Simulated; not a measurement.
# Cl4Se4Nb2, PBE: a self-consistent calculation at fixed positions

Program: an electronic-structure code (development build), plane waves with its own PAW datasets. The cell is disordered. It was generated, and needn't be a real material.

## Input

Lengths are in Å, energies in eV and positions fractional. Keys for the starting density, mixing and convergence are left out.

```yaml
crystal:
  lattice:
    - [5.931191, 0.470706, -0.821988]
    - [-0.877715, 6.348776, -1.231686]
    - [0.122814, 0.500694, 6.773722]
  atoms:
    - { symbol: Cl, position: [0.635975, 0.406025, 0.449257] }
    - { symbol: Cl, position: [0.353608, 0.061274, 0.822782] }
    - { symbol: Se, position: [0.911208, 0.509719, 0.15702] }
    - { symbol: Se, position: [0.522907, 0.818646, 0.512624] }
    - { symbol: Cl, position: [0.002634, 0.848474, 0.604006] }
    - { symbol: Cl, position: [0.811062, 0.049894, 0.311036] }
    - { symbol: Se, position: [0.341962, 0.097816, 0.230928] }
    - { symbol: Se, position: [0.811735, 0.167525, 0.834138] }
    - { symbol: Nb, position: [0.403196, 0.627268, 0.045337] }
    - { symbol: Nb, position: [0.149511, 0.394734, 0.57636] }
kpoints:
  mp_grid: { grid: [3, 3, 3], shift: [0.5, 0.5, 0.0] }
magnetization:
  spin_polarized: false
scf:
  occupations: { method: fermi_dirac }
  lower_state_search: "off"
hamiltonian:
  pseudopotentials: { kind: paw }
  xc: pbe
basis:
  ecutwfc: 420
```

## Result

- Free energy: -35290.1369 eV per cell, -3529.0137 eV per atom (its zero depends on the PAW datasets)
- Energy extrapolated to zero smearing: -35289.8964 eV per cell
- Valence electrons: 118
- k-points at the start of the run: 14
- Spin: not polarised

Electrons near each atom are the smooth valence density's integral over a sphere (radii in Å: Cl 1.28, Se 1.40, Nb 1.40). The spheres may overlap, only waves up to 11 Å⁻¹ are summed, and the values aren't ionic charges.

| Atom | Electrons |
|---|---|
| Cl 1 | 6.11 |
| Cl 2 | 6.10 |
| Se 3 | 14.65 |
| Se 4 | 14.58 |
| Cl 5 | 6.10 |
| Cl 6 | 6.10 |
| Se 7 | 14.63 |
| Se 8 | 14.58 |
| Nb 9 | 10.72 |
| Nb 10 | 10.68 |

Long-wave Fourier components of the smooth valence density, as its integral over the cell times exp(-iG·r), in electrons:

| h k l | d, Å | Re | Im |
|---|---|---|---|
| 0 0 1 | 6.699 | -6.76 | -9.34 |
| 0 1 0 | 6.474 | 4.28 | -8.32 |
| 1 0 0 | 5.962 | -5.96 | 1.40 |
| 0 1 -1 | 4.971 | -9.59 | -15.5 |
| 1 0 -1 | 4.738 | 10.2 | -4.36 |
| 1 -1 0 | 4.487 | -17.8 | 11.3 |
| 0 1 1 | 4.392 | -2.52 | -0.24 |
| 1 1 0 | 4.291 | -10.6 | -15.2 |
| 1 0 1 | 4.215 | 1.41 | 6.34 |
| 1 1 -1 | 3.921 | 20.2 | -19.0 |
| 1 -1 -1 | 3.733 | 11.9 | -8.92 |
| 1 -1 1 | 3.723 | -27.7 | -7.21 |
| 1 1 1 | 3.368 | 1.95 | 18.1 |
| 0 0 2 | 3.349 | -0.84 | -10.7 |

This state isn't known to be the ground state.
